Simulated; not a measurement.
# Ag2In2Se4, r2SCAN: a self-consistent calculation at fixed positions

Program: an electronic-structure code (development build), plane waves with its own PAW datasets. The cell is a crystal's, with a point defect. It was generated, and needn't be a real material.

## Input

Lengths are in Å, energies in eV and positions fractional. Keys for the starting density, mixing and convergence are left out.

```yaml
crystal:
  lattice:
    - [-0.055861, 6.022709, -0.026333]
    - [6.055116, -0.055861, -0.064928]
    - [3.061918, 3.008687, -5.844928]
  atoms:
    - { symbol: Ag, position: [0.005321, 0.989296, 0.993439] }
    - { symbol: In, position: [0.772429, 0.251937, 0.50315] }
    - { symbol: Se, position: [0.377485, 0.388643, 0.732537] }
    - { symbol: Se, position: [0.622979, 0.107828, 0.247261] }
    - { symbol: Se, position: [0.870977, 0.823931, 0.78014] }
    - { symbol: Se, position: [0.139485, 0.640892, 0.236019] }
    - { symbol: Ag, position: [0.487998, 0.485321, 0.031132] }
    - { symbol: In, position: [0.242152, 0.760133, 0.50279] }
kpoints:
  mp_grid: { grid: [4, 4, 3], shift: [0.0, 0.5, 0.5] }
magnetization:
  spin_polarized: false
scf:
  occupations: { method: fermi_dirac }
  lower_state_search: "off"
hamiltonian:
  pseudopotentials: { kind: paw }
  xc: r2scan
basis:
  ecutwfc: 500
```

## Result

- Free energy: -48347.5092 eV per cell, -6043.4386 eV per atom (its zero depends on the PAW datasets)
- Energy extrapolated to zero smearing: -48347.5078 eV per cell
- Valence electrons: 128
- k-points at the start of the run: 24
- Spin: not polarised

Electrons near each atom are the smooth valence density's integral over a sphere (radii in Å: Ag 1.40, In 1.40, Se 1.40). The spheres may overlap, only waves up to 11 Å⁻¹ are summed, and the values aren't ionic charges.

| Atom | Electrons |
|---|---|
| Ag 1 | 18.19 |
| In 2 | 11.34 |
| Se 3 | 15.12 |
| Se 4 | 15.17 |
| Se 5 | 15.21 |
| Se 6 | 15.22 |
| Ag 7 | 18.21 |
| In 8 | 11.60 |

Long-wave Fourier components of the smooth valence density, as its integral over the cell times exp(-iG·r), in electrons:

| h k l | d, Å | Re | Im |
|---|---|---|---|
| 0 0 1 | 5.798 | 14.3 | -2.45 |
| 0 1 1 | 5.414 | -0.06 | 1.06 |
| 1 0 1 | 5.364 | 0.47 | 5.04 |
| 1 0 0 | 5.324 | 0.51 | -2.49 |
| 0 1 0 | 5.319 | -1.83 | 5.13 |
| 1 -1 0 | 4.309 | 11.3 | -3.43 |
| 1 1 1 | 4.230 | 11.8 | 0.97 |
| 1 -1 -1 | 3.474 | 40.1 | -46.7 |
| 1 1 2 | 3.453 | 46.5 | -50.6 |
| 1 -1 1 | 3.444 | 47.1 | 41.6 |
| 1 1 0 | 3.383 | 41.6 | 47.2 |
| 0 1 2 | 3.290 | -1.26 | 6.82 |
| 1 0 2 | 3.266 | -2.17 | 9.13 |
| 1 0 -1 | 3.240 | 2.82 | -3.22 |

This state isn't known to be the ground state.
